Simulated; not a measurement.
# NiSe2, a composed functional: a self-consistent calculation at fixed positions

Program: an electronic-structure code (development build), plane waves with its own PAW datasets. The cell is a known structure type with other elements put in, then strained and with its atoms displaced. It was generated, and needn't be a real material.

## Input

Lengths are in Å, energies in eV and positions fractional. Keys for the starting density, mixing and convergence are left out.

```yaml
crystal:
  lattice:
    - [1.876244, 3.269786, -0.002515]
    - [-1.885916, 3.27537, 0.007765]
    - [-0.013975, 0.00412, 5.135389]
  atoms:
    - { symbol: Ni, position: [0.014952, 0.984286, 0.975214] }
    - { symbol: Se, position: [0.386797, 0.366112, 0.270475] }
    - { symbol: Se, position: [0.666892, 0.651393, 0.7672] }
kpoints:
  mp_grid: { grid: [6, 6, 4], shift: [0.0, 0.0, 0.5] }
magnetization:
  spin_polarized: false
scf:
  occupations: { method: fermi_dirac, width: 0.0385 }
  lower_state_search: "off"
hamiltonian:
  pseudopotentials: { kind: paw }
  xc:
    exchange: { pbe: { weight: 1.0, kappa: 0.694, mu: 0.111 } }
    correlation: pbesol
basis:
  ecutwfc: 420
```

## Result

- Free energy: -16632.7626 eV per cell, -5544.2542 eV per atom (its zero depends on the PAW datasets)
- Energy extrapolated to zero smearing: -16632.7572 eV per cell
- Valence electrons: 50
- k-points at the start of the run: 72
- Spin: not polarised

Electrons near each atom are the smooth valence density's integral over a sphere (radii in Å: Ni 1.38, Se 1.40). The spheres may overlap, only waves up to 11 Å⁻¹ are summed, and the values aren't ionic charges.

| Atom | Electrons |
|---|---|
| Ni 1 | 17.58 |
| Se 2 | 14.72 |
| Se 3 | 14.86 |

Long-wave Fourier components of the smooth valence density, as its integral over the cell times exp(-iG·r), in electrons:

| h k l | d, Å | Re | Im |
|---|---|---|---|
| 0 0 1 | 5.135 | 15.6 | 2.52 |
| 1 1 0 | 3.273 | 9.57 | 1.09 |
| 0 1 0 | 3.266 | -0.15 | 2.18 |
| 1 0 0 | 3.257 | -0.24 | 1.11 |
| 0 1 1 | 2.763 | -3.03 | 6.01 |
| 1 1 1 | 2.762 | 31.7 | -4.59 |
| 1 1 -1 | 2.758 | -7.00 | 0.15 |
| 1 0 -1 | 2.756 | 28.4 | -4.01 |
| 0 1 -1 | 2.749 | 28.9 | 0.27 |
| 1 0 1 | 2.746 | -1.99 | 5.21 |
| 0 0 2 | 2.568 | -6.98 | 8.39 |
| 0 1 2 | 2.024 | 19.3 | 1.33 |
| 1 1 2 | 2.022 | 12.7 | 2.02 |
| 1 0 -2 | 2.020 | 19.4 | -3.52 |

This state isn't known to be the ground state.
